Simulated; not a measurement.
# Ga3BH4Sr2, r2SCAN: a self-consistent calculation at fixed positions

Program: an electronic-structure code (development build), plane waves with its own PAW datasets. The cell is a crystal's, with a point defect. It was generated, and needn't be a real material.

## Input

Lengths are in Å, energies in eV and positions fractional. Keys for the starting density, mixing and convergence are left out.

```yaml
crystal:
  lattice:
    - [6.425135, 3.706211, 0.0441]
    - [-2.197499, 3.802838, -0.072539]
    - [0.062379, -0.053576, 4.649429]
  atoms:
    - { symbol: Ga, position: [0.165261, 0.471883, 0.397131] }
    - { symbol: Ga, position: [0.646692, 0.025487, 0.396119] }
    - { symbol: Ga, position: [0.323995, 0.987555, 0.543159] }
    - { symbol: B, position: [0.843863, 0.483077, 0.499447] }
    - { symbol: H, position: [0.158662, 0.489306, 0.091648] }
    - { symbol: H, position: [0.678238, 0.967946, 0.174252] }
    - { symbol: H, position: [0.333671, 0.021288, 0.837994] }
    - { symbol: H, position: [0.853211, 0.541289, 0.894623] }
    - { symbol: Sr, position: [0.994224, 0.941993, 0.981678] }
    - { symbol: Sr, position: [0.50312, 0.501094, 0.036622] }
kpoints:
  mp_grid: { grid: [3, 4, 4], shift: [0.5, 0.5, 0.5] }
magnetization:
  spin_polarized: false
scf:
  occupations: { method: gaussian, width: 0.2941 }
  lower_state_search: "off"
hamiltonian:
  pseudopotentials: { kind: paw }
  xc: r2scan
total_charge: 1
basis:
  ecutwfc: 500
```

## Result

- Free energy: -18705.6218 eV per cell, -1870.5622 eV per atom (its zero depends on the PAW datasets)
- Energy extrapolated to zero smearing: -18705.5752 eV per cell
- Valence electrons: 65
- k-points at the start of the run: 24
- Spin: not polarised

Electrons near each atom are the smooth valence density's integral over a sphere (radii in Å: Ga 1.40, B 1.15, H 0.66, Sr 1.40). The spheres may overlap, only waves up to 11 Å⁻¹ are summed, and the values aren't ionic charges.

| Atom | Electrons |
|---|---|
| Ga 1 | 12.35 |
| Ga 2 | 12.64 |
| Ga 3 | 12.47 |
| B 4 | 2.14 |
| H 5 | 0.79 |
| H 6 | 1.17 |
| H 7 | 0.81 |
| H 8 | 0.63 |
| Sr 9 | 8.04 |
| Sr 10 | 7.95 |

Long-wave Fourier components of the smooth valence density, as its integral over the cell times exp(-iG·r), in electrons:

| h k l | d, Å | Re | Im |
|---|---|---|---|
| 1 0 0 | 7.417 | -4.89 | -8.94 |
| 0 0 1 | 4.647 | -14.6 | -11.1 |
| 0 1 0 | 4.390 | 8.29 | -0.35 |
| 1 0 1 | 3.959 | 7.36 | 9.73 |
| 1 0 -1 | 3.917 | 2.21 | 6.73 |
| 1 -1 0 | 3.779 | -7.19 | 4.47 |
| 1 1 0 | 3.777 | -7.05 | 7.96 |
| 2 0 0 | 3.708 | -4.34 | -8.52 |
| 0 1 -1 | 3.246 | -6.12 | -0.17 |
| 0 1 1 | 3.140 | -10.4 | 7.83 |
| 1 -1 1 | 2.983 | 34.2 | -0.76 |
| 1 1 -1 | 2.964 | 6.68 | -5.43 |
| 2 0 1 | 2.916 | 5.18 | 7.54 |
| 1 1 1 | 2.899 | 31.2 | 3.58 |

This state isn't known to be the ground state.
